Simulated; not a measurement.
# Ba2WNiO6, a composed functional: a self-consistent calculation at fixed positions

Program: an electronic-structure code (development build), plane waves with its own PAW datasets. The cell matches entry 1541639 of the Crystallography Open Database, at 0.989 times its volume per atom.

## Input

Lengths are in Å, energies in eV and positions fractional. Keys for the starting density, mixing and convergence are left out.

```yaml
crystal:
  lattice:
    - [0.0, 4.01663108, 4.01663108]
    - [4.01663108, 0.0, 4.01663108]
    - [4.01663108, 4.01663108, 0.0]
  atoms:
    - { symbol: Ba, position: [0.25, 0.25, 0.25] }
    - { symbol: Ba, position: [0.75, 0.75, 0.75] }
    - { symbol: W, position: [0.0, 0.0, 0.0] }
    - { symbol: Ni, position: [0.5, 0.5, 0.5] }
    - { symbol: O, position: [0.753, 0.247, 0.247] }
    - { symbol: O, position: [0.247, 0.753, 0.247] }
    - { symbol: O, position: [0.247, 0.753, 0.753] }
    - { symbol: O, position: [0.753, 0.247, 0.753] }
    - { symbol: O, position: [0.247, 0.247, 0.753] }
    - { symbol: O, position: [0.753, 0.753, 0.247] }
kpoints:
  mp_grid: { grid: [4, 4, 4], shift: [0.0, 0.0, 0.0] }
magnetization:
  spin_polarized: false
scf:
  occupations: { method: fermi_dirac }
  lower_state_search: "off"
hamiltonian:
  pseudopotentials: { kind: paw }
  xc: { exchange: rpw86, correlation: vwn5 }
basis:
  ecutwfc: 420
```

## Result

- Free energy: -32077.7627 eV per cell, -3207.7763 eV per atom (its zero depends on the PAW datasets)
- Energy extrapolated to zero smearing: -32077.6746 eV per cell
- Valence electrons: 88
- k-points at the start of the run: 8
- Spin: not polarised

Electrons near each atom are the smooth valence density's integral over a sphere (radii in Å: Ba 1.40, W 1.40, Ni 1.38, O 0.95). The spheres may overlap, only waves up to 11 Å⁻¹ are summed, and the values aren't ionic charges.

| Atom | Electrons |
|---|---|
| Ba 1 | 7.41 |
| Ba 2 | 7.41 |
| W 3 | 12.94 |
| Ni 4 | 17.83 |
| O 5 | 5.77 |
| O 6 | 5.77 |
| O 7 | 5.77 |
| O 8 | 5.77 |
| O 9 | 5.77 |
| O 10 | 5.77 |

Long-wave Fourier components of the smooth valence density, as its integral over the cell times exp(-iG·r), in electrons:

| h k l | d, Å | Re | Im |
|---|---|---|---|
| 0 0 1 | 4.638 | -4.96 | 0.00 |
| 0 1 0 | 4.638 | -4.96 | 0.00 |
| 1 0 0 | 4.638 | -4.96 | 0.00 |
| 1 1 1 | 4.638 | -4.96 | 0.00 |
| 0 1 1 | 4.017 | 24.1 | 0.00 |
| 1 0 1 | 4.017 | 24.1 | 0.00 |
| 1 1 0 | 4.017 | 24.1 | 0.00 |
| 0 1 -1 | 2.840 | 17.3 | 0.00 |
| 1 0 -1 | 2.840 | 17.3 | 0.00 |
| 1 1 2 | 2.840 | 17.3 | 0.00 |
| 1 2 1 | 2.840 | 17.3 | 0.00 |
| 1 -1 0 | 2.840 | 17.3 | 0.00 |
| 2 1 1 | 2.840 | 17.3 | 0.00 |
| 0 1 2 | 2.422 | -6.79 | 0.00 |

This state isn't known to be the ground state.
